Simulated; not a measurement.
# AmO2, r2SCAN +U: a self-consistent calculation at fixed positions

Program: an electronic-structure code (development build), plane waves with its own PAW datasets. The cell is a known structure type with other elements put in, at an estimated volume. It was generated, and needn't be a real material.

## Input

Lengths are in Å, energies in eV and positions fractional. Keys for the starting density, mixing and convergence are left out.

```yaml
crystal:
  lattice:
    - [0.0, 2.73822474, 2.73822474]
    - [2.73822474, 0.0, 2.73822474]
    - [2.73822474, 2.73822474, 0.0]
  symmetry: { detect: false, time_reversal: true }
  atoms:
    - { symbol: Am, position: [0.0, 0.0, 0.0], spin: 5.0 }
    - { symbol: O, position: [0.25, 0.25, 0.25] }
    - { symbol: O, position: [0.75, 0.75, 0.75] }
kpoints:
  mp_grid: { grid: [6, 6, 6], shift: [0.0, 0.0, 0.0] }
magnetization:
  spin_polarized: true
scf:
  occupations: { method: fermi_dirac }
  lower_state_search: "off"
hamiltonian:
  pseudopotentials: { kind: paw }
  xc: r2scan
  hubbard:
    projectors: all-electron-ortho-atomic
    sites: [{ l: f, u_eff: 6.41, site: 0 }]
basis:
  ecutwfc: 500
```

## Result

- Free energy: -16760.1127 eV per cell, -5586.7042 eV per atom (its zero depends on the PAW datasets)
- Energy extrapolated to zero smearing: -16760.1121 eV per cell
- Valence electrons: 29
- k-points at the start of the run: 112
- Spin: collinear
- Total spin moment of the cell: about 5.0 μB

Electrons near each atom are the smooth valence density's integral over a sphere (radii in Å: Am 1.40, O 0.95). The spheres may overlap, only waves up to 11 Å⁻¹ are summed, and the values aren't ionic charges. The spin moments are the program's own, from other spheres that don't overlap.

| Atom | Electrons | Spin moment, μB |
|---|---|---|
| Am 1 | 14.10 | 4.82 |
| O 2 | 5.75 | -0.11 |
| O 3 | 5.75 | -0.11 |

Eigenvalues of the Hubbard occupation matrices (spin up; spin down):

- Am 1 5f: 0.08 0.26 1.00 1.00 1.00 1.00 1.00; 0.02 0.02 0.02 0.02 0.02 0.03 0.09

Long-wave Fourier components of the smooth valence density, as the integral over the cell of the density times exp(-iG·r), in electrons:

| h k l | d, Å | Re | Im |
|---|---|---|---|
| 0 0 1 | 3.162 | 8.92 | 0.00 |
| 0 1 0 | 3.162 | 8.90 | 0.00 |
| 1 0 0 | 3.162 | 8.92 | 0.00 |
| 1 1 1 | 3.162 | 8.92 | 0.00 |
| 0 1 1 | 2.738 | -1.07 | 0.00 |
| 1 0 1 | 2.738 | -1.07 | 0.00 |
| 1 1 0 | 2.738 | -1.07 | 0.00 |
| 0 1 -1 | 1.936 | 10.0 | 0.00 |
| 1 0 -1 | 1.936 | 9.98 | 0.00 |
| 1 1 2 | 1.936 | 9.98 | 0.00 |
| 1 2 1 | 1.936 | 10.0 | 0.00 |
| 1 -1 0 | 1.936 | 10.0 | 0.00 |
| 2 1 1 | 1.936 | 9.98 | 0.00 |
| 0 1 2 | 1.651 | 2.75 | 0.00 |

This state isn't known to be the ground state. An open f shell has many self-consistent states, and a run often ends in a higher one.
